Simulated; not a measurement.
# PtSr6, a composed functional: a self-consistent calculation at fixed positions

Program: an electronic-structure code (development build), plane waves with its own PAW datasets. The cell is a crystal's, with a point defect. It was generated, and needn't be a real material.

## Input

Lengths are in Å, energies in eV and positions fractional. Keys for the starting density, mixing and convergence are left out.

```yaml
crystal:
  lattice:
    - [3.385423, 5.673566, -0.160443]
    - [-3.598773, 5.796744, -0.233892]
    - [0.13906, -4.034039, 6.73179]
  atoms:
    - { symbol: Pt, position: [0.012505, 0.99236, 0.008777] }
    - { symbol: Sr, position: [0.246247, 0.622316, 0.735147] }
    - { symbol: Sr, position: [0.849337, 0.232216, 0.739701] }
    - { symbol: Sr, position: [0.639662, 0.874888, 0.746247] }
    - { symbol: Sr, position: [0.773368, 0.366762, 0.276379] }
    - { symbol: Sr, position: [0.144667, 0.756077, 0.256263] }
    - { symbol: Sr, position: [0.374554, 0.112356, 0.247351] }
kpoints:
  mp_grid: { grid: [2, 2, 2], shift: [0, 0, 0] }
magnetization:
  spin_polarized: false
scf:
  occupations: { method: fermi_dirac, width: 0.0229 }
hamiltonian:
  pseudopotentials: { kind: paw }
  xc:
    exchange: hjs_pbesol
    correlation: pbesol
    exx: { coeff: 0.311, omega: 0.227 }
basis:
  ecutwfc: 420
```

## Result

The hybrid ran on the mesh above. Its free energy and density were then corrected to a 3×3×3 mesh, by adding the change that a PBEsol run showed between the two meshes.

- Free energy: -33510.5137 eV per cell, -4787.2162 eV per atom (its zero depends on the PAW datasets)
- Valence electrons: 78
- k-points at the start of the run: 8
- Spin: not polarised

Electrons near each atom are the smooth valence density's integral over a sphere (radii in Å: Pt 1.40, Sr 1.40). The spheres may overlap, only waves up to 11 Å⁻¹ are summed, and the values aren't ionic charges.

| Atom | Electrons |
|---|---|
| Pt 1 | 17.46 |
| Sr 2 | 8.10 |
| Sr 3 | 8.09 |
| Sr 4 | 8.20 |
| Sr 5 | 8.10 |
| Sr 6 | 8.11 |
| Sr 7 | 8.24 |

Long-wave Fourier components of the smooth valence density, as its integral over the cell times exp(-iG·r), in electrons:

| h k l | d, Å | Re | Im |
|---|---|---|---|
| 0 0 1 | 6.588 | 13.2 | -0.83 |
| 0 1 0 | 5.708 | 17.5 | 0.88 |
| 1 0 0 | 5.598 | 15.8 | -0.69 |
| 1 1 -1 | 5.596 | 18.3 | 0.06 |
| 0 1 -1 | 5.285 | 22.3 | 2.27 |
| 1 0 -1 | 5.085 | 22.5 | -0.61 |
| 1 1 0 | 4.817 | 21.8 | 0.02 |
| 1 1 -2 | 3.868 | 6.20 | -0.17 |
| 1 0 1 | 3.747 | 6.22 | -2.93 |
| 0 1 1 | 3.736 | 9.56 | 0.01 |
| 1 -1 0 | 3.490 | -3.67 | -0.68 |
| 1 2 -1 | 3.399 | -2.10 | 0.11 |
| 0 1 -2 | 3.390 | 9.61 | 2.46 |
| 1 0 -2 | 3.306 | 13.4 | -0.12 |

This state isn't known to be the ground state.
